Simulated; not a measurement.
# Na5SCoO2, PBE: a self-consistent calculation at fixed positions

Program: an electronic-structure code (development build), plane waves with its own PAW datasets. The cell is disordered. It was generated, and needn't be a real material.

## Input

Lengths are in Å, energies in eV and positions fractional. Keys for the starting density, mixing and convergence are left out.

```yaml
crystal:
  lattice:
    - [6.18803, -0.922093, 0.184484]
    - [1.015075, 5.520518, 0.786295]
    - [-0.414883, 0.352349, 5.441951]
  atoms:
    - { symbol: Na, position: [0.007009, 0.052467, 0.155068] }
    - { symbol: S, position: [0.291014, 0.705674, 0.47687] }
    - { symbol: Na, position: [0.378103, 0.293548, 0.335876] }
    - { symbol: Na, position: [0.583666, 0.224883, 0.856807] }
    - { symbol: Na, position: [0.857861, 0.563991, 0.112596] }
    - { symbol: Na, position: [0.015115, 0.944593, 0.683601] }
    - { symbol: Co, position: [0.672074, 0.702613, 0.524485] }
    - { symbol: O, position: [0.505413, 0.661336, 0.880173] }
    - { symbol: O, position: [0.208881, 0.3818, 0.875238] }
kpoints:
  mp_grid: { grid: [3, 3, 4], shift: [0.5, 0.5, 0.5] }
magnetization:
  spin_polarized: false
scf:
  occupations: { method: fermi_dirac }
  lower_state_search: "off"
hamiltonian:
  pseudopotentials: { kind: paw }
  xc: pbe
basis:
  ecutwfc: 420
```

## Result

- Free energy: -14589.3680 eV per cell, -1621.0409 eV per atom (its zero depends on the PAW datasets)
- Energy extrapolated to zero smearing: -14589.2137 eV per cell
- Valence electrons: 80
- k-points at the start of the run: 18
- Spin: not polarised

Electrons near each atom are the smooth valence density's integral over a sphere (radii in Å: Na 1.40, S 1.32, Co 1.39, O 0.95). The spheres may overlap, only waves up to 11 Å⁻¹ are summed, and the values aren't ionic charges.

| Atom | Electrons |
|---|---|
| Na 1 | 8.32 |
| S 2 | 5.12 |
| Na 3 | 8.26 |
| Na 4 | 8.26 |
| Na 5 | 8.29 |
| Na 6 | 8.33 |
| Co 7 | 16.14 |
| O 8 | 5.34 |
| O 9 | 5.35 |

Long-wave Fourier components of the smooth valence density, as its integral over the cell times exp(-iG·r), in electrons:

| h k l | d, Å | Re | Im |
|---|---|---|---|
| 1 0 0 | 6.242 | -4.55 | 7.18 |
| 0 1 0 | 5.561 | -6.29 | 8.13 |
| 0 0 1 | 5.362 | -3.57 | 4.41 |
| 0 1 1 | 4.287 | -6.71 | -15.4 |
| 1 1 0 | 4.257 | -1.41 | -2.70 |
| 1 0 -1 | 4.201 | 10.4 | 3.39 |
| 1 -1 0 | 4.055 | 29.4 | -3.87 |
| 1 0 1 | 3.946 | 5.80 | -9.09 |
| 1 -1 -1 | 3.556 | -8.00 | -1.17 |
| 0 1 -1 | 3.539 | 2.50 | -18.8 |
| 1 1 1 | 3.513 | 1.19 | 10.6 |
| 1 1 -1 | 3.180 | 7.47 | -2.15 |
| 2 0 0 | 3.121 | 6.33 | -6.33 |
| 1 -1 1 | 2.986 | -16.7 | -3.68 |

This state isn't known to be the ground state.
